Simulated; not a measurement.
# Cu3V2O8, PBE +U: a self-consistent calculation at fixed positions

Program: an electronic-structure code (development build), plane waves with its own PAW datasets. The cell matches entry 9011233 of the Crystallography Open Database, at 1.026 times its volume per atom. It carries a charge of -1 e.

## Input

Lengths are in Å, energies in eV and positions fractional. Keys for the starting density, mixing and convergence are left out.

```yaml
crystal:
  lattice:
    - [5.23985537, 0.0, 0.0]
    - [2.01595267, 5.0097999, 0.0]
    - [0.14997523, 2.44834158, 6.08403076]
  atoms:
    - { symbol: Cu, position: [0.0, 0.0, 0.0], spin: 1.0 }
    - { symbol: Cu, position: [0.2859, 0.21618, 0.31047], spin: -1.0 }
    - { symbol: Cu, position: [0.7141, 0.78382, 0.68953], spin: -1.0 }
    - { symbol: V, position: [0.3712, 0.3538, 0.78267], spin: -2.0 }
    - { symbol: V, position: [0.6288, 0.6462, 0.21733], spin: 2.0 }
    - { symbol: O, position: [0.8601, 0.313, 0.3408], spin: 0.0 }
    - { symbol: O, position: [0.1399, 0.687, 0.6592], spin: 0.0 }
    - { symbol: O, position: [0.31, 0.6289, 0.1652], spin: 0.0 }
    - { symbol: O, position: [0.69, 0.3711, 0.8348], spin: 0.0 }
    - { symbol: O, position: [0.2365, 0.1929, 0.0267], spin: 0.0 }
    - { symbol: O, position: [0.7635, 0.8071, 0.9733], spin: 0.0 }
    - { symbol: O, position: [0.386, 0.1686, 0.607], spin: 0.0 }
    - { symbol: O, position: [0.614, 0.8314, 0.393], spin: 0.0 }
kpoints:
  mp_grid: { grid: [4, 4, 3], shift: [0.0, 0.5, 0.5] }
magnetization:
  spin_polarized: true
scf:
  occupations: { method: fermi_dirac }
hamiltonian:
  pseudopotentials: { kind: paw }
  xc: pbe
  hubbard:
    projectors: atomic
    sites:
      - { species: Cu, l: d, u_eff: 3.67 }
      - { species: V, l: d, u_eff: 3.71 }
total_charge: -1
basis:
  ecutwfc: 420
```

## Result

- Free energy: -30220.9526 eV per cell, -2324.6887 eV per atom (its zero depends on the PAW datasets)
- Energy extrapolated to zero smearing: -30220.8886 eV per cell
- Valence electrons: 132
- k-points at the start of the run: 24
- Spin: collinear
- Total spin moment of the cell: about -0.6 μB

Electrons near each atom are the smooth valence density's integral over a sphere (radii in Å: Cu 1.40, V 1.40, O 0.95). The spheres may overlap, only waves up to 11 Å⁻¹ are summed, and the values aren't ionic charges. The spin moments are the program's own, from other spheres that don't overlap.

| Atom | Electrons | Spin moment, μB |
|---|---|---|
| Cu 1 | 19.00 | 0.38 |
| Cu 2 | 18.95 | -0.36 |
| Cu 3 | 18.95 | -0.36 |
| V 4 | 14.53 | 0.01 |
| V 5 | 14.53 | 0.01 |
| O 6 | 5.71 | -0.03 |
| O 7 | 5.71 | -0.03 |
| O 8 | 5.71 | 0.03 |
| O 9 | 5.71 | 0.03 |
| O 10 | 5.75 | 0.00 |
| O 11 | 5.75 | 0.00 |
| O 12 | 5.74 | -0.08 |
| O 13 | 5.74 | -0.08 |

Long-wave Fourier components of the smooth valence density, as the integral over the cell of the density times exp(-iG·r), in electrons:

| h k l | d, Å | Re | Im |
|---|---|---|---|
| 0 0 1 | 6.084 | 11.0 | 0.00 |
| 1 0 0 | 4.822 | -9.44 | 0.00 |
| 0 1 0 | 4.648 | 8.64 | 0.00 |
| 0 1 1 | 4.617 | -2.19 | 0.00 |
| 1 1 0 | 4.286 | -24.2 | 0.00 |
| 1 0 -1 | 4.035 | 31.9 | 0.00 |
| 1 1 1 | 3.963 | 2.50 | 0.00 |
| 1 0 1 | 3.566 | 2.63 | 0.00 |
| 1 1 -1 | 3.174 | 48.4 | 0.00 |
| 0 1 -1 | 3.167 | 20.3 | 0.00 |
| 0 1 2 | 3.138 | 56.3 | 0.00 |
| 0 0 2 | 3.042 | -19.3 | 0.00 |
| 1 -1 -1 | 2.934 | 13.2 | 0.00 |
| 1 -1 0 | 2.838 | 53.5 | 0.00 |

This state isn't known to be the ground state.
